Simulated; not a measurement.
# Al4Hg2Se8, PBEsol: a self-consistent calculation at fixed positions

Program: an electronic-structure code (development build), plane waves with its own PAW datasets. The cell is a slab in vacuum. It was generated, and needn't be a real material.

## Input

Lengths are in Å, energies in eV and positions fractional. Keys for the starting density, mixing and convergence are left out.

```yaml
crystal:
  lattice:
    - [5.720928, 0.0, 0.0]
    - [0.394645, 5.770565, 0.0]
    - [0.0, 0.0, 24.55218311]
  atoms:
    - { symbol: Al, position: [0.206304, 0.728898, 0.47885914] }
    - { symbol: Al, position: [0.683521, 0.211572, 0.68313703] }
    - { symbol: Hg, position: [0.171592, 0.172453, 0.36963712] }
    - { symbol: Hg, position: [0.68589, 0.694089, 0.58123347] }
    - { symbol: Se, position: [0.486401, 0.460401, 0.31686297] }
    - { symbol: Se, position: [0.941844, 0.976251, 0.51995926] }
    - { symbol: Se, position: [0.926776, 0.466346, 0.43526692] }
    - { symbol: Se, position: [0.439994, 0.955903, 0.63907871] }
    - { symbol: Se, position: [0.927152, 0.942085, 0.31981277] }
    - { symbol: Se, position: [0.436672, 0.439517, 0.52583738] }
    - { symbol: Se, position: [0.430026, 0.926584, 0.43289251] }
    - { symbol: Se, position: [0.972094, 0.446943, 0.63088689] }
    - { symbol: Al, position: [0.684358, 0.682928, 0.37890219] }
    - { symbol: Al, position: [0.132157, 0.249744, 0.58319222] }
kpoints:
  mp_grid: { grid: [3, 3, 1], shift: [0.5, 0.0, 0.0] }
magnetization:
  spin_polarized: false
scf:
  occupations: { method: fermi_dirac }
hamiltonian:
  pseudopotentials: { kind: paw }
  xc: pbesol
basis:
  ecutwfc: 420
efield:
  axis: 3
  dipole_correction: true
```

## Result

- Free energy: -72827.7056 eV per cell, -5201.9790 eV per atom (its zero depends on the PAW datasets)
- Energy extrapolated to zero smearing: -72827.5926 eV per cell
- Valence electrons: 180
- k-points at the start of the run: 5
- Spin: not polarised

Electrons near each atom are the smooth valence density's integral over a sphere (radii in Å: Al 1.40, Hg 1.40, Se 1.40). The spheres may overlap, only waves up to 11 Å⁻¹ are summed, and the values aren't ionic charges.

| Atom | Electrons |
|---|---|
| Al 1 | 2.74 |
| Al 2 | 1.85 |
| Hg 3 | 18.73 |
| Hg 4 | 18.79 |
| Se 5 | 14.84 |
| Se 6 | 15.12 |
| Se 7 | 15.13 |
| Se 8 | 15.12 |
| Se 9 | 14.96 |
| Se 10 | 15.12 |
| Se 11 | 15.35 |
| Se 12 | 15.54 |
| Al 13 | 2.38 |
| Al 14 | 3.06 |

Long-wave Fourier components of the smooth valence density, as its integral over the cell times exp(-iG·r), in electrons:

| h k l | d, Å | Re | Im |
|---|---|---|---|
| 0 0 1 | 24.552 | -134 | -16.4 |
| 0 0 2 | 12.276 | 37.8 | 8.73 |
| 0 0 3 | 8.184 | 31.8 | 15.1 |
| 0 0 4 | 6.138 | -37.1 | -24.9 |
| 0 1 0 | 5.771 | 0.99 | 1.86 |
| 1 0 0 | 5.708 | 1.03 | 2.98 |
| 0 1 1 | 5.617 | -10.5 | -11.1 |
| 0 1 -1 | 5.617 | 12.2 | 2.30 |
| 1 0 1 | 5.559 | -12.8 | -10.4 |
| 1 0 -1 | 5.559 | 10.3 | 4.78 |
| 0 1 2 | 5.222 | 13.4 | 20.9 |
| 0 1 -2 | 5.222 | -22.7 | -2.57 |
| 1 0 2 | 5.176 | 20.4 | 15.0 |
| 1 0 -2 | 5.176 | -19.2 | -7.72 |

This state isn't known to be the ground state.
